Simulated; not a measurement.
# As4Ca2Zn4, r2SCAN: a self-consistent calculation at fixed positions

Program: an electronic-structure code (development build), plane waves with its own PAW datasets. The cell is strained, with displaced atoms. It was generated, and needn't be a real material.

## Input

Lengths are in Å, energies in eV and positions fractional. Keys for the starting density, mixing and convergence are left out.

```yaml
crystal:
  lattice:
    - [6.608916, 3.776973, -0.098157]
    - [-2.080479, 3.564808, -0.067376]
    - [-0.025922, -0.146003, 6.949917]
  atoms:
    - { symbol: As, position: [0.164, 0.48882, 0.272292] }
    - { symbol: As, position: [0.674263, 0.995998, 0.259672] }
    - { symbol: As, position: [0.336423, 0.994424, 0.73691] }
    - { symbol: As, position: [0.835618, 0.506831, 0.73749] }
    - { symbol: Ca, position: [0.00165, 0.004454, 0.002498] }
    - { symbol: Ca, position: [0.502192, 0.488078, 0.991264] }
    - { symbol: Zn, position: [0.160487, 0.49991, 0.625109] }
    - { symbol: Zn, position: [0.660832, 0.004111, 0.633325] }
    - { symbol: Zn, position: [0.321474, 0.007019, 0.375184] }
    - { symbol: Zn, position: [0.82777, 0.506752, 0.371398] }
kpoints:
  mp_grid: { grid: [3, 4, 3], shift: [0.0, 0.5, 0.0] }
magnetization:
  spin_polarized: false
scf:
  occupations: { method: fermi_dirac }
  lower_state_search: "off"
hamiltonian:
  pseudopotentials: { kind: paw }
  xc: r2scan
basis:
  ecutwfc: 500
```

## Result

- Free energy: -36412.0386 eV per cell, -3641.2039 eV per atom (its zero depends on the PAW datasets)
- Energy extrapolated to zero smearing: -36412.0381 eV per cell
- Valence electrons: 128
- k-points at the start of the run: 18
- Spin: not polarised

Electrons near each atom are the smooth valence density's integral over a sphere (radii in Å: As 1.40, Ca 1.40, Zn 1.40). The spheres may overlap, only waves up to 11 Å⁻¹ are summed, and the values aren't ionic charges.

| Atom | Electrons |
|---|---|
| As 1 | 14.30 |
| As 2 | 14.24 |
| As 3 | 14.28 |
| As 4 | 14.27 |
| Ca 5 | 8.39 |
| Ca 6 | 8.39 |
| Zn 7 | 11.28 |
| Zn 8 | 11.24 |
| Zn 9 | 11.26 |
| Zn 10 | 11.29 |

Long-wave Fourier components of the smooth valence density, as the integral over the cell of the density times exp(-iG·r), in electrons:

| h k l | d, Å | Re | Im |
|---|---|---|---|
| 1 0 0 | 7.610 | 1.14 | 0.34 |
| 0 0 1 | 6.945 | -18.4 | 0.63 |
| 1 0 -1 | 5.200 | -1.09 | 3.35 |
| 1 0 1 | 5.063 | -0.76 | -0.27 |
| 0 1 0 | 4.126 | 0.05 | -0.60 |
| 2 0 0 | 3.805 | -29.2 | -1.30 |
| 1 -1 0 | 3.642 | -26.5 | -0.90 |
| 1 1 0 | 3.612 | -29.5 | -0.34 |
| 0 1 -1 | 3.599 | 2.26 | -0.37 |
| 0 1 1 | 3.497 | -0.10 | -0.53 |
| 0 0 2 | 3.473 | -32.4 | 1.40 |
| 2 0 -1 | 3.375 | 42.5 | -2.28 |
| 2 0 1 | 3.300 | 11.1 | 4.34 |
| 1 1 -1 | 3.260 | 11.9 | 0.30 |

This state isn't known to be the ground state.
